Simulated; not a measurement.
# CmO2, PBE +U: a self-consistent calculation at fixed positions

Program: an electronic-structure code (development build), plane waves with its own PAW datasets. The cell is a known structure type with other elements put in, at an estimated volume. It was generated, and needn't be a real material.

## Input

Lengths are in Å, energies in eV and positions fractional. Keys for the starting density, mixing and convergence are left out.

```yaml
crystal:
  lattice:
    - [0.0, 2.73465396, 2.73465396]
    - [2.73465396, 0.0, 2.73465396]
    - [2.73465396, 2.73465396, 0.0]
  atoms:
    - { symbol: Cm, position: [0.0, 0.0, 0.0], spin: 6.0 }
    - { symbol: O, position: [0.25, 0.25, 0.25] }
    - { symbol: O, position: [0.75, 0.75, 0.75] }
kpoints:
  mp_grid: { grid: [6, 6, 6], shift: [0.0, 0.0, 0.0] }
magnetization:
  spin_polarized: true
scf:
  occupations: { method: fermi_dirac, width: 0.046 }
hamiltonian:
  pseudopotentials: { kind: paw }
  xc: pbe
  hubbard:
    projectors: all-electron-ortho-atomic
    sites: [{ species: Cm, l: f, u_eff: 7.07 }]
basis:
  ecutwfc: 420
```

## Result

- Free energy: -17331.1223 eV per cell, -5777.0408 eV per atom (its zero depends on the PAW datasets)
- Energy extrapolated to zero smearing: -17331.1130 eV per cell
- Valence electrons: 30
- k-points at the start of the run: 16
- Spin: collinear
- Total spin moment of the cell: about 6.0 μB

Electrons near each atom are the smooth valence density's integral over a sphere (radii in Å: Cm 1.40, O 0.95). The spheres may overlap, only waves up to 11 Å⁻¹ are summed, and the values aren't ionic charges. The spin moments are the program's own, from other spheres that don't overlap.

| Atom | Electrons | Spin moment, μB |
|---|---|---|
| Cm 1 | 15.45 | 6.33 |
| O 2 | 5.64 | -0.43 |
| O 3 | 5.64 | -0.43 |

Eigenvalues of the Hubbard occupation matrices (spin up; spin down):

- Cm 1 5f: 0.93 0.98 0.98 0.98 1.00 1.00 1.00; 0.01 0.01 0.01 0.01 0.01 0.01 0.04

Long-wave Fourier components of the smooth valence density, as its integral over the cell times exp(-iG·r), in electrons:

| h k l | d, Å | Re | Im |
|---|---|---|---|
| 0 0 1 | 3.158 | 10.1 | 0.00 |
| 0 1 0 | 3.158 | 10.1 | 0.00 |
| 1 0 0 | 3.158 | 10.1 | 0.00 |
| 1 1 1 | 3.158 | 10.1 | 0.00 |
| 0 1 1 | 2.735 | 0.21 | 0.00 |
| 1 0 1 | 2.735 | 0.21 | 0.00 |
| 1 1 0 | 2.735 | 0.21 | 0.00 |
| 0 1 -1 | 1.934 | 10.9 | 0.00 |
| 1 0 -1 | 1.934 | 10.9 | 0.00 |
| 1 1 2 | 1.934 | 10.9 | 0.00 |
| 1 -1 0 | 1.934 | 10.9 | 0.00 |
| 1 2 1 | 1.934 | 10.9 | 0.00 |
| 2 1 1 | 1.934 | 10.9 | 0.00 |
| 0 1 2 | 1.649 | 3.56 | 0.00 |

This state isn't known to be the ground state. An open f shell has many self-consistent states, and a run often ends in a higher one.
